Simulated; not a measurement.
# Na3SO4BrLi, a composed functional: a self-consistent calculation at fixed positions

Program: an electronic-structure code (development build), plane waves with its own PAW datasets. The cell is a crystal's, with a point defect. It was generated, and needn't be a real material.

## Input

Lengths are in Å, energies in eV and positions fractional. Keys for the starting density, mixing and convergence are left out.

```yaml
crystal:
  lattice:
    - [5.204163, 0.013265, -0.023058]
    - [-0.150212, 5.236241, -0.065312]
    - [-0.186935, -0.236245, 5.104275]
  atoms:
    - { symbol: Na, position: [0.474443, 0.498508, 0.01788] }
    - { symbol: Na, position: [0.980564, 0.494421, 0.501417] }
    - { symbol: Na, position: [0.478353, 0.988273, 0.52768] }
    - { symbol: S, position: [0.490437, 0.510892, 0.482712] }
    - { symbol: O, position: [0.31296, 0.338738, 0.30822] }
    - { symbol: O, position: [0.606623, 0.654388, 0.32116] }
    - { symbol: O, position: [0.335274, 0.648357, 0.672427] }
    - { symbol: O, position: [0.67472, 0.310581, 0.694646] }
    - { symbol: Br, position: [0.978803, 0.976899, 0.00027] }
    - { symbol: Li, position: [0.027406, 0.027507, 0.416207] }
kpoints:
  mp_grid: { grid: [2, 2, 2], shift: [0, 0, 0] }
magnetization:
  spin_polarized: false
scf:
  occupations: { method: fermi_dirac }
hamiltonian:
  pseudopotentials: { kind: paw }
  xc:
    exchange: pbe
    correlation: pbe
    exx: { coeff: 0.328, omega: 0.141 }
total_charge: 1
basis:
  ecutwfc: 420
```

## Result

The hybrid ran on the mesh above. Its free energy and density were then corrected to a 4×4×4 mesh, by adding the change that a PBE run showed between the two meshes.

- Free energy: -10627.4458 eV per cell, -1062.7446 eV per atom (its zero depends on the PAW datasets)
- Valence electrons: 66
- k-points at the start of the run: 8
- Spin: not polarised

Electrons near each atom are the smooth valence density's integral over a sphere (radii in Å: Na 1.40, S 1.32, O 0.95, Br 1.40, Li 1.40). The spheres may overlap, only waves up to 11 Å⁻¹ are summed, and the values aren't ionic charges.

| Atom | Electrons |
|---|---|
| Na 1 | 9.39 |
| Na 2 | 8.67 |
| Na 3 | 8.76 |
| S 4 | 10.24 |
| O 5 | 6.00 |
| O 6 | 6.31 |
| O 7 | 6.05 |
| O 8 | 5.63 |
| Br 9 | 6.12 |
| Li 10 | 2.84 |

Long-wave Fourier components of the smooth valence density, as its integral over the cell times exp(-iG·r), in electrons:

| h k l | d, Å | Re | Im |
|---|---|---|---|
| 0 1 0 | 5.228 | -15.9 | -0.04 |
| 1 0 0 | 5.198 | -16.1 | -2.80 |
| 0 0 1 | 5.100 | -17.1 | -1.06 |
| 0 1 -1 | 3.763 | 2.35 | -2.02 |
| 1 -1 0 | 3.740 | 6.39 | 3.50 |
| 1 0 -1 | 3.721 | 4.73 | 0.94 |
| 1 1 0 | 3.635 | 8.31 | -0.90 |
| 1 0 1 | 3.565 | 0.20 | 0.53 |
| 0 1 1 | 3.548 | 2.51 | 1.65 |
| 1 1 -1 | 3.064 | 17.5 | -2.75 |
| 1 -1 1 | 3.032 | 19.1 | -15.8 |
| 1 -1 -1 | 3.000 | 15.7 | 15.6 |
| 1 1 1 | 2.866 | 14.5 | 12.6 |
| 0 2 0 | 2.614 | 16.8 | -0.03 |

This state isn't known to be the ground state.
